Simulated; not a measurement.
# Ca2Cu2F7, PBE: a self-consistent calculation at fixed positions

Program: an electronic-structure code (development build), plane waves with its own PAW datasets. The cell is a crystal's, with a point defect. It was generated, and needn't be a real material.

## Input

Lengths are in Å, energies in eV and positions fractional. Keys for the starting density, mixing and convergence are left out.

```yaml
crystal:
  lattice:
    - [-0.002071, 5.186893, 0.209433]
    - [5.573362, -0.002071, 0.002547]
    - [2.783201, 2.39143, -5.051829]
  atoms:
    - { symbol: Ca, position: [0.266973, 0.288025, 0.473365] }
    - { symbol: Ca, position: [0.799825, 0.751903, 0.467201] }
    - { symbol: Cu, position: [0.485467, 0.992287, 0.018255] }
    - { symbol: Cu, position: [0.026556, 0.544554, 0.012053] }
    - { symbol: F, position: [0.800255, 0.321762, 0.714957] }
    - { symbol: F, position: [0.490326, 0.94104, 0.718723] }
    - { symbol: F, position: [0.942944, 0.842322, 0.727654] }
    - { symbol: F, position: [0.677389, 0.514111, 0.28996] }
    - { symbol: F, position: [0.181243, 0.695551, 0.266679] }
    - { symbol: F, position: [0.069649, 0.193556, 0.240468] }
    - { symbol: F, position: [0.548665, 0.993013, 0.274484] }
kpoints:
  mp_grid: { grid: [4, 4, 4], shift: [0.5, 0.5, 0.0] }
magnetization:
  spin_polarized: false
scf:
  occupations: { method: fermi_dirac }
  lower_state_search: "off"
hamiltonian:
  pseudopotentials: { kind: paw }
  xc: pbe
basis:
  ecutwfc: 420
```

## Result

- Free energy: -22550.9078 eV per cell, -2050.0825 eV per atom (its zero depends on the PAW datasets)
- Energy extrapolated to zero smearing: -22550.8064 eV per cell
- Valence electrons: 107
- k-points at the start of the run: 32
- Spin: not polarised

Electrons near each atom are the smooth valence density's integral over a sphere (radii in Å: Ca 1.40, Cu 1.40, F 0.96). The spheres may overlap, only waves up to 11 Å⁻¹ are summed, and the values aren't ionic charges.

| Atom | Electrons |
|---|---|
| Ca 1 | 8.59 |
| Ca 2 | 8.81 |
| Cu 3 | 19.11 |
| Cu 4 | 18.57 |
| F 5 | 6.71 |
| F 6 | 6.70 |
| F 7 | 6.71 |
| F 8 | 6.77 |
| F 9 | 6.79 |
| F 10 | 6.73 |
| F 11 | 6.80 |

Long-wave Fourier components of the smooth valence density, as its integral over the cell times exp(-iG·r), in electrons:

| h k l | d, Å | Re | Im |
|---|---|---|---|
| 0 0 1 | 5.146 | 12.0 | -12.6 |
| 0 1 0 | 4.903 | 5.82 | 8.55 |
| 0 1 1 | 4.899 | 1.65 | 10.2 |
| 1 0 0 | 4.778 | 2.60 | 2.70 |
| 1 0 1 | 4.483 | -8.79 | -4.49 |
| 1 -1 0 | 3.794 | -29.8 | -5.57 |
| 1 1 1 | 3.791 | -21.5 | 6.54 |
| 1 1 0 | 3.141 | -38.7 | 1.85 |
| 1 -1 -1 | 3.141 | -40.6 | 1.87 |
| 1 -1 1 | 2.973 | -34.3 | -1.39 |
| 1 1 2 | 2.970 | -38.2 | 14.4 |
| 1 0 -1 | 2.970 | 8.00 | -7.99 |
| 0 1 -1 | 2.923 | 1.90 | -1.52 |
| 0 1 2 | 2.920 | -8.60 | -2.82 |

This state isn't known to be the ground state.
